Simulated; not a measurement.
# PtF6Cd, PBEsol: a self-consistent calculation at fixed positions

Program: an electronic-structure code (development build), plane waves with its own PAW datasets. The cell is a known structure type with other elements put in, at an estimated volume. It was generated, and needn't be a real material.

## Input

Lengths are in Å, energies in eV and positions fractional. Keys for the starting density, mixing and convergence are left out.

```yaml
crystal:
  lattice:
    - [2.604828, 4.511688, 0.0]
    - [-2.604828, 4.511688, 0.0]
    - [0.0, -3.007792, 4.81911]
  atoms:
    - { symbol: Pt, position: [0.0, 0.0, 0.0] }
    - { symbol: F, position: [0.234, 0.644, 0.745] }
    - { symbol: F, position: [0.867, 0.234, 0.745] }
    - { symbol: F, position: [0.644, 0.867, 0.745] }
    - { symbol: F, position: [0.766, 0.356, 0.255] }
    - { symbol: F, position: [0.133, 0.766, 0.255] }
    - { symbol: F, position: [0.356, 0.133, 0.255] }
    - { symbol: Cd, position: [0.5, 0.5, 0.5] }
kpoints:
  mp_grid: { grid: [4, 4, 4], shift: [0.0, 0.0, 0.0] }
magnetization:
  spin_polarized: false
scf:
  occupations: { method: fermi_dirac }
  lower_state_search: "off"
hamiltonian:
  pseudopotentials: { kind: paw }
  xc: pbesol
total_charge: 1
basis:
  ecutwfc: 420
```

## Result

- Free energy: -25370.3570 eV per cell, -3171.2946 eV per atom (its zero depends on the PAW datasets)
- Energy extrapolated to zero smearing: -25370.2419 eV per cell
- Valence electrons: 79
- k-points at the start of the run: 14
- Spin: not polarised

Electrons near each atom are the smooth valence density's integral over a sphere (radii in Å: Pt 1.40, F 0.96, Cd 1.40). The spheres may overlap, only waves up to 11 Å⁻¹ are summed, and the values aren't ionic charges.

| Atom | Electrons |
|---|---|
| Pt 1 | 17.07 |
| F 2 | 6.65 |
| F 3 | 6.65 |
| F 4 | 6.65 |
| F 5 | 6.65 |
| F 6 | 6.65 |
| F 7 | 6.65 |
| Cd 8 | 19.09 |

Long-wave Fourier components of the smooth valence density, as its integral over the cell times exp(-iG·r), in electrons:

| h k l | d, Å | Re | Im |
|---|---|---|---|
| 0 0 1 | 4.819 | -3.72 | 0.00 |
| 0 1 0 | 4.307 | -0.73 | 0.00 |
| 1 0 0 | 4.307 | -0.73 | 0.00 |
| 1 1 -1 | 4.307 | -0.73 | 0.00 |
| 0 1 -1 | 3.827 | 33.9 | 0.00 |
| 1 0 -1 | 3.827 | 33.9 | 0.00 |
| 1 1 0 | 3.827 | 33.9 | 0.00 |
| 0 1 1 | 2.821 | 17.1 | 0.00 |
| 1 0 1 | 2.821 | 17.1 | 0.00 |
| 1 1 -2 | 2.821 | 17.1 | 0.00 |
| 1 -1 0 | 2.605 | 7.96 | 0.00 |
| 1 2 -1 | 2.605 | 7.96 | 0.00 |
| 2 1 -1 | 2.605 | 7.96 | 0.00 |
| 0 1 -2 | 2.434 | -4.75 | 0.00 |

This state isn't known to be the ground state.
